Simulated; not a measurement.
# Sc2PdO4, PBE: a self-consistent calculation at fixed positions

Program: an electronic-structure code (development build), plane waves with its own PAW datasets. The cell is a known structure type with other elements put in, at an estimated volume. It was generated, and needn't be a real material.

## Input

Lengths are in Å, energies in eV and positions fractional. Keys for the starting density, mixing and convergence are left out.

```yaml
crystal:
  lattice:
    - [0.0, 3.674533, 0.0]
    - [3.674533, 0.0, 0.0]
    - [1.837267, 1.837267, -5.717955]
  atoms:
    - { symbol: Sc, position: [0.351, 0.351, 0.298] }
    - { symbol: Sc, position: [0.649, 0.649, 0.702] }
    - { symbol: Pd, position: [0.0, 0.0, 0.0] }
    - { symbol: O, position: [0.5, 0.0, 0.0] }
    - { symbol: O, position: [0.0, 0.5, 0.0] }
    - { symbol: O, position: [0.75, 0.25, 0.5] }
    - { symbol: O, position: [0.25, 0.75, 0.5] }
kpoints:
  mp_grid: { grid: [5, 5, 3], shift: [0.0, 0.0, 0.5] }
magnetization:
  spin_polarized: false
scf:
  occupations: { method: fermi_dirac, width: 0.0163 }
  lower_state_search: "off"
hamiltonian:
  pseudopotentials: { kind: paw }
  xc: pbe
basis:
  ecutwfc: 420
```

## Result

- Free energy: -13519.5750 eV per cell, -1931.3679 eV per atom (its zero depends on the PAW datasets)
- Energy extrapolated to zero smearing: -13519.5728 eV per cell
- Valence electrons: 64
- k-points at the start of the run: 24
- Spin: not polarised

Electrons near each atom are the smooth valence density's integral over a sphere (radii in Å: Sc 1.40, Pd 1.40, O 0.95). The spheres may overlap, only waves up to 11 Å⁻¹ are summed, and the values aren't ionic charges.

| Atom | Electrons |
|---|---|
| Sc 1 | 9.67 |
| Sc 2 | 9.67 |
| Pd 3 | 18.77 |
| O 4 | 5.89 |
| O 5 | 5.89 |
| O 6 | 5.70 |
| O 7 | 5.70 |

Long-wave Fourier components of the smooth valence density, as its integral over the cell times exp(-iG·r), in electrons:

| h k l | d, Å | Re | Im |
|---|---|---|---|
| 0 0 1 | 5.718 | 10.1 | 0.00 |
| 0 1 0 | 3.498 | 4.51 | 0.00 |
| 1 0 0 | 3.498 | 4.51 | 0.00 |
| 0 1 1 | 3.498 | 4.51 | 0.00 |
| 1 0 1 | 3.498 | 4.51 | 0.00 |
| 0 0 2 | 2.859 | 18.5 | 0.00 |
| 0 1 -1 | 2.646 | 20.9 | 0.00 |
| 1 0 -1 | 2.646 | 20.9 | 0.00 |
| 0 1 2 | 2.646 | 20.9 | 0.00 |
| 1 0 2 | 2.646 | 20.9 | 0.00 |
| 1 1 1 | 2.598 | 5.04 | 0.00 |
| 1 -1 0 | 2.598 | 5.04 | 0.00 |
| 1 1 0 | 2.365 | 6.38 | 0.00 |
| 1 1 2 | 2.365 | 6.38 | 0.00 |

This state isn't known to be the ground state.
